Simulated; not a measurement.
# Cr2, PBE0: a self-consistent calculation at fixed positions

Program: an electronic-structure code (development build), plane waves with its own PAW datasets. The cell is a known structure type with other elements put in, at an estimated volume. It was generated, and needn't be a real material.

## Input

Lengths are in Å, energies in eV and positions fractional. Keys for the starting density, mixing and convergence are left out.

```yaml
crystal:
  lattice:
    - [2.427972, 0.0, 0.0]
    - [1.213986, -3.534429, 0.0]
    - [0.103097, 0.0, -2.922985]
  atoms:
    - { symbol: Cr, position: [0.131, 0.738, 0.75], spin: 3.0 }
    - { symbol: Cr, position: [0.869, 0.262, 0.25], spin: -3.0 }
kpoints:
  mp_grid: { grid: [8, 5, 6], shift: [0, 0, 0] }
magnetization:
  spin_polarized: true
scf:
  occupations: { method: fermi_dirac, width: 0.031 }
hamiltonian:
  pseudopotentials: { kind: paw }
  xc: pbe0
basis:
  ecutwfc: 420
```

## Result

- Free energy: -6751.7217 eV per cell, -3375.8609 eV per atom (its zero depends on the PAW datasets)
- Energy extrapolated to zero smearing: -6751.7217 eV per cell
- Valence electrons: 28
- k-points at the start of the run: 122
- Spin: collinear
- Total spin moment of the cell: about 0.0 μB

Electrons near each atom are the smooth valence density's integral over a sphere (radii in Å: Cr 1.40). The spheres may overlap, only waves up to 11 Å⁻¹ are summed, and the values aren't ionic charges. The spin moments are the program's own, from other spheres that don't overlap.

| Atom | Electrons | Spin moment, μB |
|---|---|---|
| Cr 1 | 13.85 | 3.12 |
| Cr 2 | 13.85 | -3.11 |

Long-wave Fourier components of the smooth valence density, as its integral over the cell times exp(-iG·r), in electrons:

| h k l | d, Å | Re | Im |
|---|---|---|---|
| 0 1 0 | 3.534 | -1.59 | 0.00 |
| 1 0 0 | 2.295 | 10.4 | 0.00 |
| 1 1 0 | 2.295 | 10.4 | 0.00 |
| 0 1 1 | 2.252 | -14.9 | 0.00 |
| 0 1 -1 | 2.252 | 14.9 | 0.00 |
| 1 0 1 | 1.835 | 8.85 | 0.00 |
| 1 1 1 | 1.835 | -8.85 | 0.00 |
| 1 0 -1 | 1.777 | -8.50 | 0.00 |
| 1 1 -1 | 1.777 | 8.50 | 0.00 |
| 0 2 0 | 1.767 | -11.2 | 0.00 |
| 1 2 0 | 1.690 | -8.46 | 0.00 |
| 1 -1 0 | 1.690 | -8.47 | 0.00 |
| 0 2 1 | 1.512 | 1.40 | 0.00 |
| 0 2 -1 | 1.512 | -1.40 | 0.00 |

This state isn't known to be the ground state.
